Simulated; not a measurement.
# YPd2Ge2, PBE: a self-consistent calculation at fixed positions

Program: an electronic-structure code (development build), plane waves with its own PAW datasets. The cell is a known structure type with other elements put in, at an estimated volume. It was generated, and needn't be a real material.

## Input

Lengths are in Å, energies in eV and positions fractional. Keys for the starting density, mixing and convergence are left out.

```yaml
crystal:
  lattice:
    - [0.0, 4.223405, 0.0]
    - [4.223405, 0.0, 0.0]
    - [2.111703, 2.111703, -4.867305]
  atoms:
    - { symbol: "Y", position: [0.0, 0.0, 0.0] }
    - { symbol: Pd, position: [0.75, 0.25, 0.5] }
    - { symbol: Pd, position: [0.25, 0.75, 0.5] }
    - { symbol: Ge, position: [0.376, 0.376, 0.248] }
    - { symbol: Ge, position: [0.624, 0.624, 0.752] }
kpoints:
  mp_grid: { grid: [5, 5, 4], shift: [0.0, 0.0, 0.5] }
magnetization:
  spin_polarized: false
scf:
  occupations: { method: fermi_dirac, width: 0.0356 }
  lower_state_search: "off"
hamiltonian:
  pseudopotentials: { kind: paw }
  xc: pbe
basis:
  ecutwfc: 420
```

## Result

- Free energy: -26388.1212 eV per cell, -5277.6242 eV per atom (its zero depends on the PAW datasets)
- Energy extrapolated to zero smearing: -26388.1180 eV per cell
- Valence electrons: 75
- k-points at the start of the run: 30
- Spin: not polarised

Electrons near each atom are the smooth valence density's integral over a sphere (radii in Å: Y 1.40, Pd 1.40, Ge 1.40). The spheres may overlap, only waves up to 11 Å⁻¹ are summed, and the values aren't ionic charges.

| Atom | Electrons |
|---|---|
| Y 1 | 8.82 |
| Pd 2 | 17.67 |
| Pd 3 | 17.67 |
| Ge 4 | 13.42 |
| Ge 5 | 13.42 |

Long-wave Fourier components of the smooth valence density, as its integral over the cell times exp(-iG·r), in electrons:

| h k l | d, Å | Re | Im |
|---|---|---|---|
| 0 0 1 | 4.867 | -22.0 | 0.00 |
| 0 1 0 | 3.874 | -8.93 | 0.00 |
| 1 0 0 | 3.874 | -8.93 | 0.00 |
| 0 1 1 | 3.874 | -8.92 | 0.00 |
| 1 0 1 | 3.874 | -8.92 | 0.00 |
| 1 1 1 | 2.986 | 1.19 | 0.00 |
| 1 -1 0 | 2.986 | 1.19 | 0.00 |
| 0 1 -1 | 2.573 | 16.4 | 0.00 |
| 1 0 -1 | 2.573 | 16.4 | 0.00 |
| 0 1 2 | 2.573 | 16.5 | 0.00 |
| 1 0 2 | 2.573 | 16.5 | 0.00 |
| 1 1 0 | 2.546 | 24.5 | 0.00 |
| 1 1 2 | 2.546 | 24.5 | 0.00 |
| 1 -1 1 | 2.546 | 24.5 | 0.00 |

This state isn't known to be the ground state.
